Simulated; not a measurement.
# NCSCa, revPBE: a self-consistent calculation at fixed positions

Program: an electronic-structure code (development build), plane waves with its own PAW datasets. The system is an isolated atom, molecule or cluster in a periodic box.

## Input

Lengths are in Å, energies in eV and positions fractional. Keys for the starting density, mixing and convergence are left out.

```yaml
crystal:
  lattice:
    - [12.823553, 0.0, 0.0]
    - [0.0, 12.823553, 0.0]
    - [0.0, 0.0, 12.823553]
  atoms:
    - { symbol: "N", position: [0.5, 0.5, 0.5] }
    - { symbol: C, position: [0.456995843, 0.430616754, 0.529876479] }
    - { symbol: S, position: [0.394690281, 0.335441455, 0.573165218] }
    - { symbol: Ca, position: [0.542947157, 0.558431764, 0.324366058] }
kpoints:
  mp_grid: { grid: [1, 1, 1], shift: [0.0, 0.0, 0.0] }
magnetization:
  spin_polarized: false
scf:
  occupations: { method: gaussian, width: 0.0315 }
  lower_state_search: "off"
hamiltonian:
  pseudopotentials: { kind: paw }
  xc: revpbe
total_charge: 1
basis:
  ecutwfc: 420
```

## Result

- Free energy: -3355.7919 eV per cell, -838.9480 eV per atom (its zero depends on the PAW datasets)
- Energy extrapolated to zero smearing: -3355.7919 eV per cell
- Valence electrons: 24
- k-points at the start of the run: 1
- Spin: not polarised

Electrons near each atom are the smooth valence density's integral over a sphere (radii in Å: N 1.02, C 1.06, S 1.32, Ca 1.40). The spheres may overlap, only waves up to 11 Å⁻¹ are summed, and the values aren't ionic charges.

| Atom | Electrons |
|---|---|
| N 1 | 5.48 |
| C 2 | 5.20 |
| S 3 | 5.72 |
| Ca 4 | 8.21 |

Long-wave Fourier components of the smooth valence density, as its integral over the cell times exp(-iG·r), in electrons:

| h k l | d, Å | Re | Im |
|---|---|---|---|
| 0 0 1 | 12.824 | -18.1 | -4.17 |
| 0 1 0 | 12.824 | -19.5 | -3.60 |
| 1 0 0 | 12.824 | -21.6 | -2.35 |
| 0 1 1 | 9.068 | 19.4 | 9.36 |
| 0 1 -1 | 9.068 | 9.49 | -0.46 |
| 1 0 1 | 9.068 | 19.7 | 7.44 |
| 1 0 -1 | 9.068 | 12.6 | -1.41 |
| 1 1 0 | 9.068 | 13.8 | 3.03 |
| 1 -1 0 | 9.068 | 22.0 | -1.81 |
| 1 1 1 | 7.404 | -17.0 | -10.3 |
| 1 1 -1 | 7.404 | -3.09 | 0.70 |
| 1 -1 1 | 7.404 | -14.8 | -2.34 |
| 1 -1 -1 | 7.404 | -18.1 | 6.21 |
| 0 0 2 | 6.412 | 6.69 | 1.15 |

This state isn't known to be the ground state.
